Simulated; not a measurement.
# Nb2S2C, PBE: a self-consistent calculation at fixed positions

Program: an electronic-structure code (development build), plane waves with its own PAW datasets. The cell is strained, with displaced atoms. It was generated, and needn't be a real material.

## Input

Lengths are in Å, energies in eV and positions fractional. Keys for the starting density, mixing and convergence are left out.

```yaml
crystal:
  lattice:
    - [3.15678, 0.001271, 0.00299]
    - [-1.577289, 2.704689, -0.007186]
    - [0.007817, -0.017181, 8.252451]
  atoms:
    - { symbol: Nb, position: [0.282304, 0.610983, 0.130062] }
    - { symbol: Nb, position: [0.656816, 0.307198, 0.862416] }
    - { symbol: S, position: [0.357286, 0.677027, 0.664293] }
    - { symbol: S, position: [0.680918, 0.364008, 0.327935] }
    - { symbol: C, position: [0.007132, 0.972303, 0.991702] }
kpoints:
  mp_grid: { grid: [7, 7, 2], shift: [0.5, 0.0, 0.0] }
magnetization:
  spin_polarized: false
scf:
  occupations: { method: cold, width: 0.0218 }
  lower_state_search: "off"
hamiltonian:
  pseudopotentials: { kind: paw }
  xc: pbe
basis:
  ecutwfc: 420
```

## Result

- Free energy: -11162.8833 eV per cell, -2232.5767 eV per atom (its zero depends on the PAW datasets)
- Energy extrapolated to zero smearing: -11162.8832 eV per cell
- Valence electrons: 42
- k-points at the start of the run: 50
- Spin: not polarised

Electrons near each atom are the smooth valence density's integral over a sphere (radii in Å: Nb 1.40, S 1.32, C 1.06). The spheres may overlap, only waves up to 11 Å⁻¹ are summed, and the values aren't ionic charges.

| Atom | Electrons |
|---|---|
| Nb 1 | 12.04 |
| Nb 2 | 12.08 |
| S 3 | 5.50 |
| S 4 | 5.51 |
| C 5 | 4.32 |

Long-wave Fourier components of the smooth valence density, as its integral over the cell times exp(-iG·r), in electrons:

| h k l | d, Å | Re | Im |
|---|---|---|---|
| 0 0 1 | 8.252 | 14.1 | 0.44 |
| 0 0 2 | 4.126 | -2.90 | 0.02 |
| 0 0 3 | 2.751 | -3.31 | -0.04 |
| 1 0 0 | 2.728 | -4.71 | -0.71 |
| 1 -1 0 | 2.726 | -6.17 | -0.07 |
| 0 1 0 | 2.705 | -7.01 | -1.10 |
| 1 -1 1 | 2.591 | 2.81 | -0.56 |
| 1 0 -1 | 2.590 | 4.97 | 0.94 |
| 1 0 1 | 2.589 | -4.51 | -2.67 |
| 1 -1 -1 | 2.585 | -5.26 | 0.38 |
| 0 1 -1 | 2.574 | -5.05 | -2.96 |
| 0 1 1 | 2.567 | 2.56 | 1.36 |
| 1 -1 2 | 2.278 | 12.8 | -0.19 |
| 1 0 -2 | 2.276 | 13.2 | 0.58 |

This state isn't known to be the ground state.
